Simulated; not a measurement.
# Ba3Si6, a composed functional: a self-consistent calculation at fixed positions

Program: an electronic-structure code (development build), plane waves with its own PAW datasets. The cell is a known structure type with other elements put in, then strained and with its atoms displaced. It was generated, and needn't be a real material.

## Input

Lengths are in Å, energies in eV and positions fractional. Keys for the starting density, mixing and convergence are left out.

```yaml
crystal:
  lattice:
    - [5.263375, 0.04612, -0.109928]
    - [-2.591747, 4.594967, 0.008427]
    - [-0.158015, -0.077243, 7.516654]
  atoms:
    - { symbol: Ba, position: [0.509609, 0.524152, 0.20842] }
    - { symbol: Ba, position: [0.98196, 0.516401, 0.82387] }
    - { symbol: Ba, position: [0.457976, 0.967823, 0.511887] }
    - { symbol: Si, position: [0.182446, 0.306052, 0.510031] }
    - { symbol: Si, position: [0.79573, 0.120937, 0.169477] }
    - { symbol: Si, position: [0.663888, 0.874813, 0.843222] }
    - { symbol: Si, position: [0.828969, 0.647819, 0.490327] }
    - { symbol: Si, position: [0.140803, 0.799578, 0.184404] }
    - { symbol: Si, position: [0.271034, 0.146651, 0.850844] }
kpoints:
  mp_grid: { grid: [4, 4, 3], shift: [0.5, 0.0, 0.0] }
magnetization:
  spin_polarized: false
scf:
  occupations: { method: fermi_dirac }
  lower_state_search: "off"
hamiltonian:
  pseudopotentials: { kind: paw }
  xc: { exchange: { b88: 0.88, pbe: 0.12 }, correlation: pbe }
basis:
  ecutwfc: 420
```

## Result

- Free energy: -21732.7703 eV per cell, -2414.7523 eV per atom (its zero depends on the PAW datasets)
- Energy extrapolated to zero smearing: -21732.6479 eV per cell
- Valence electrons: 54
- k-points at the start of the run: 24
- Spin: not polarised

Electrons near each atom are the smooth valence density's integral over a sphere (radii in Å: Ba 1.40, Si 1.40). The spheres may overlap, only waves up to 11 Å⁻¹ are summed, and the values aren't ionic charges.

| Atom | Electrons |
|---|---|
| Ba 1 | 7.78 |
| Ba 2 | 7.67 |
| Ba 3 | 7.74 |
| Si 4 | 3.20 |
| Si 5 | 3.13 |
| Si 6 | 3.19 |
| Si 7 | 3.37 |
| Si 8 | 3.21 |
| Si 9 | 3.13 |

Long-wave Fourier components of the smooth valence density, as its integral over the cell times exp(-iG·r), in electrons:

| h k l | d, Å | Re | Im |
|---|---|---|---|
| 0 0 1 | 7.511 | -2.30 | -0.49 |
| 0 1 0 | 4.617 | -2.86 | 2.93 |
| 1 0 0 | 4.603 | -3.23 | -0.50 |
| 1 -1 0 | 4.537 | -3.37 | -0.87 |
| 1 0 -1 | 4.008 | 3.88 | -4.89 |
| 0 1 -1 | 3.968 | -5.66 | -1.51 |
| 1 -1 -1 | 3.929 | 1.45 | 7.47 |
| 0 1 1 | 3.899 | -3.46 | 0.69 |
| 1 0 1 | 3.846 | 4.73 | 8.28 |
| 1 -1 1 | 3.840 | 3.02 | -5.72 |
| 0 0 2 | 3.755 | -2.16 | 1.29 |
| 1 0 -2 | 2.978 | -1.60 | -4.83 |
| 0 1 -2 | 2.942 | 5.75 | 0.64 |
| 1 -1 -2 | 2.931 | -3.49 | 1.69 |

This state isn't known to be the ground state.
